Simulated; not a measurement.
# Se6Mo6Ag, a composed functional: a self-consistent calculation at fixed positions

Program: an electronic-structure code (development build), plane waves with its own PAW datasets. The cell is a known structure type with other elements put in, then strained and with its atoms displaced. It was generated, and needn't be a real material.

## Input

Lengths are in Å, energies in eV and positions fractional. Keys for the starting density, mixing and convergence are left out.

```yaml
crystal:
  lattice:
    - [-0.021909, 4.362127, 0.043093]
    - [8.322677, -2.222755, -0.071508]
    - [4.228794, -0.096205, -7.569968]
  atoms:
    - { symbol: Se, position: [0.873822, 0.771587, 0.646625] }
    - { symbol: Se, position: [0.101656, 0.222351, 0.358806] }
    - { symbol: Mo, position: [0.71717, 0.429273, 0.678476] }
    - { symbol: Mo, position: [0.29822, 0.568906, 0.320555] }
    - { symbol: Ag, position: [0.970495, 0.983534, 0.007308] }
    - { symbol: Mo, position: [0.846209, 0.697751, 0.385422] }
    - { symbol: Mo, position: [0.138576, 0.306002, 0.622767] }
    - { symbol: Se, position: [0.825066, 0.626296, 0.095362] }
    - { symbol: Se, position: [0.167692, 0.36691, 0.906232] }
    - { symbol: Se, position: [0.537348, 0.0886, 0.73535] }
    - { symbol: Se, position: [0.44128, 0.917564, 0.243803] }
    - { symbol: Mo, position: [0.718102, 0.378886, 0.420568] }
    - { symbol: Mo, position: [0.324871, 0.648168, 0.556801] }
kpoints:
  mp_grid: { grid: [4, 3, 3], shift: [0.5, 0.5, 0.0] }
magnetization:
  spin_polarized: false
scf:
  occupations: { method: fermi_dirac, width: 0.0138 }
  lower_state_search: "off"
hamiltonian:
  pseudopotentials: { kind: paw }
  xc:
    exchange: { pbe: { weight: 1.0, kappa: 1.158, mu: 0.2644 } }
    correlation: pbesol
basis:
  ecutwfc: 420
```

## Result

- Free energy: -70657.2649 eV per cell, -5435.1742 eV per atom (its zero depends on the PAW datasets)
- Energy extrapolated to zero smearing: -70657.2629 eV per cell
- Valence electrons: 199
- k-points at the start of the run: 18
- Spin: not polarised

Electrons near each atom are the smooth valence density's integral over a sphere (radii in Å: Se 1.40, Mo 1.40, Ag 1.40). The spheres may overlap, only waves up to 11 Å⁻¹ are summed, and the values aren't ionic charges.

| Atom | Electrons |
|---|---|
| Se 1 | 15.11 |
| Se 2 | 15.06 |
| Mo 3 | 13.23 |
| Mo 4 | 13.27 |
| Ag 5 | 18.00 |
| Mo 6 | 13.33 |
| Mo 7 | 13.23 |
| Se 8 | 15.10 |
| Se 9 | 15.01 |
| Se 10 | 15.17 |
| Se 11 | 15.21 |
| Mo 12 | 13.29 |
| Mo 13 | 13.20 |

Long-wave Fourier components of the smooth valence density, as its integral over the cell times exp(-iG·r), in electrons:

| h k l | d, Å | Re | Im |
|---|---|---|---|
| 0 0 1 | 7.543 | -29.1 | -1.86 |
| 0 1 1 | 7.327 | 50.2 | 0.79 |
| 0 1 0 | 7.232 | -20.3 | 2.33 |
| 0 1 2 | 4.332 | 14.9 | -1.18 |
| 0 1 -1 | 4.273 | 4.48 | 0.41 |
| 1 0 0 | 4.177 | 22.6 | 4.67 |
| 1 -1 0 | 4.175 | 15.4 | 1.59 |
| 0 2 1 | 4.155 | 24.1 | 1.21 |
| 1 -1 -1 | 3.931 | 7.93 | -0.68 |
| 1 0 1 | 3.861 | 5.75 | -0.10 |
| 0 0 2 | 3.772 | -4.18 | -2.81 |
| 0 2 2 | 3.664 | -9.64 | -0.53 |
| 0 2 0 | 3.616 | -3.40 | 2.34 |
| 1 0 -1 | 3.477 | 18.3 | 1.37 |

This state isn't known to be the ground state.
